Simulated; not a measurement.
# Y2O8Ta2, r2SCAN: a self-consistent calculation at fixed positions

Program: an electronic-structure code (development build), plane waves with its own PAW datasets. The cell is strained, with displaced atoms. It was generated, and needn't be a real material. It carries a charge of -1 e.

## Input

Lengths are in Å, energies in eV and positions fractional. Keys for the starting density, mixing and convergence are left out.

```yaml
crystal:
  lattice:
    - [5.404029, -0.009268, -0.007209]
    - [-0.009536, 5.575318, 0.001955]
    - [-0.592551, 0.002826, 5.234587]
  atoms:
    - { symbol: "Y", position: [0.247556, 0.769671, 0.995123] }
    - { symbol: "Y", position: [0.75348, 0.234349, 0.002369] }
    - { symbol: O, position: [0.486422, 0.425447, 0.271766] }
    - { symbol: O, position: [0.012065, 0.442124, 0.734237] }
    - { symbol: O, position: [0.514966, 0.566461, 0.735176] }
    - { symbol: O, position: [0.99078, 0.56693, 0.264904] }
    - { symbol: Ta, position: [0.251559, 0.310014, 0.502297] }
    - { symbol: Ta, position: [0.751433, 0.693949, 0.4991] }
    - { symbol: O, position: [0.099682, 0.088122, 0.2466] }
    - { symbol: O, position: [0.393206, 0.081695, 0.747133] }
    - { symbol: O, position: [0.900535, 0.91535, 0.753752] }
    - { symbol: O, position: [0.598696, 0.908515, 0.251947] }
kpoints:
  mp_grid: { grid: [4, 3, 4], shift: [0.0, 0.5, 0.5] }
magnetization:
  spin_polarized: false
scf:
  occupations: { method: fermi_dirac }
  lower_state_search: "off"
hamiltonian:
  pseudopotentials: { kind: paw }
  xc: r2scan
total_charge: -1
basis:
  ecutwfc: 500
```

## Result

- Free energy: -32165.3678 eV per cell, -2680.4473 eV per atom (its zero depends on the PAW datasets)
- Energy extrapolated to zero smearing: -32165.2747 eV per cell
- Valence electrons: 97
- k-points at the start of the run: 24
- Spin: not polarised

Electrons near each atom are the smooth valence density's integral over a sphere (radii in Å: Y 1.40, O 0.95, Ta 1.40). The spheres may overlap, only waves up to 11 Å⁻¹ are summed, and the values aren't ionic charges.

| Atom | Electrons |
|---|---|
| Y 1 | 8.86 |
| Y 2 | 8.83 |
| O 3 | 5.80 |
| O 4 | 5.80 |
| O 5 | 5.79 |
| O 6 | 5.79 |
| Ta 7 | 11.80 |
| Ta 8 | 11.79 |
| O 9 | 5.79 |
| O 10 | 5.80 |
| O 11 | 5.80 |
| O 12 | 5.81 |

Long-wave Fourier components of the smooth valence density, as the integral over the cell of the density times exp(-iG·r), in electrons:

| h k l | d, Å | Re | Im |
|---|---|---|---|
| 0 1 0 | 5.575 | -6.59 | 0.30 |
| 1 0 0 | 5.369 | 0.47 | -0.30 |
| 0 0 1 | 5.234 | -5.74 | 0.24 |
| 1 0 -1 | 3.981 | 0.37 | -0.08 |
| 1 -1 0 | 3.874 | 9.03 | -0.43 |
| 1 1 0 | 3.861 | -9.17 | 0.04 |
| 0 1 1 | 3.817 | 8.62 | 0.00 |
| 0 1 -1 | 3.815 | 9.84 | 0.07 |
| 1 0 1 | 3.551 | 1.10 | 0.17 |
| 1 -1 -1 | 3.244 | -24.9 | 0.04 |
| 1 1 -1 | 3.235 | 24.5 | -0.80 |
| 1 -1 1 | 2.998 | -21.8 | -0.05 |
| 1 1 1 | 2.993 | 22.5 | -0.36 |
| 0 2 0 | 2.788 | 1.42 | 0.55 |

This state isn't known to be the ground state.
